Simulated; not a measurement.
# Sb4Nb5Pd4, PBE: a self-consistent calculation at fixed positions

Program: an electronic-structure code (development build), plane waves with its own PAW datasets. The cell is a known structure type with other elements put in, at an estimated volume. It was generated, and needn't be a real material.

## Input

Lengths are in Å, energies in eV and positions fractional. Keys for the starting density, mixing and convergence are left out.

```yaml
crystal:
  lattice:
    - [0.0, 0.0, 3.957613]
    - [5.45844, -5.45844, 1.978807]
    - [5.45844, 5.45844, -1.978807]
  atoms:
    - { symbol: Sb, position: [0.24482, 0.82177, 0.31141] }
    - { symbol: Sb, position: [0.06659, 0.68859, 0.82177] }
    - { symbol: Sb, position: [0.75518, 0.17823, 0.68859] }
    - { symbol: Sb, position: [0.93341, 0.31141, 0.17823] }
    - { symbol: Nb, position: [0.38055, 0.92917, 0.69027] }
    - { symbol: Nb, position: [0.30972, 0.30973, 0.92917] }
    - { symbol: Nb, position: [0.61945, 0.07083, 0.30973] }
    - { symbol: Nb, position: [0.69028, 0.69027, 0.07083] }
    - { symbol: Pd, position: [0.11028, 0.29519, 0.51575] }
    - { symbol: Pd, position: [0.40547, 0.48425, 0.29519] }
    - { symbol: Pd, position: [0.88972, 0.70481, 0.48425] }
    - { symbol: Pd, position: [0.59453, 0.51575, 0.70481] }
    - { symbol: Nb, position: [0.0, 0.0, 0.0] }
kpoints:
  mp_grid: { grid: [5, 3, 3], shift: [0.5, 0.5, 0.5] }
magnetization:
  spin_polarized: false
scf:
  occupations: { method: fermi_dirac }
  lower_state_search: "off"
hamiltonian:
  pseudopotentials: { kind: paw }
  xc: pbe
basis:
  ecutwfc: 420
```

## Result

- Free energy: -76593.6999 eV per cell, -5891.8231 eV per atom (its zero depends on the PAW datasets)
- Energy extrapolated to zero smearing: -76593.5778 eV per cell
- Valence electrons: 197
- k-points at the start of the run: 23
- Spin: not polarised

Electrons near each atom are the smooth valence density's integral over a sphere (radii in Å: Sb 1.40, Nb 1.40, Pd 1.40). The spheres may overlap, only waves up to 11 Å⁻¹ are summed, and the values aren't ionic charges.

| Atom | Electrons |
|---|---|
| Sb 1 | 13.58 |
| Sb 2 | 13.58 |
| Sb 3 | 13.58 |
| Sb 4 | 13.58 |
| Nb 5 | 11.26 |
| Nb 6 | 11.26 |
| Nb 7 | 11.26 |
| Nb 8 | 11.26 |
| Pd 9 | 17.50 |
| Pd 10 | 17.50 |
| Pd 11 | 17.50 |
| Pd 12 | 17.50 |
| Nb 13 | 11.39 |

Long-wave Fourier components of the smooth valence density, as its integral over the cell times exp(-iG·r), in electrons:

| h k l | d, Å | Re | Im |
|---|---|---|---|
| 0 0 1 | 7.719 | -17.0 | 0.00 |
| 0 1 0 | 7.719 | -17.0 | 0.00 |
| 0 1 1 | 5.458 | 6.01 | 0.00 |
| 0 1 -1 | 5.458 | 6.01 | 0.00 |
| 0 0 2 | 3.860 | -17.7 | 0.00 |
| 0 2 0 | 3.860 | -17.7 | 0.00 |
| 1 0 0 | 3.721 | 8.08 | 0.00 |
| 1 0 -1 | 3.721 | 8.08 | 0.00 |
| 1 1 0 | 3.721 | 8.08 | 0.00 |
| 1 1 -1 | 3.721 | 8.08 | 0.00 |
| 0 1 2 | 3.452 | -7.51 | 0.00 |
| 0 2 1 | 3.452 | 21.4 | 0.00 |
| 0 1 -2 | 3.452 | 21.4 | 0.00 |
| 0 2 -1 | 3.452 | -7.51 | 0.00 |

This state isn't known to be the ground state.
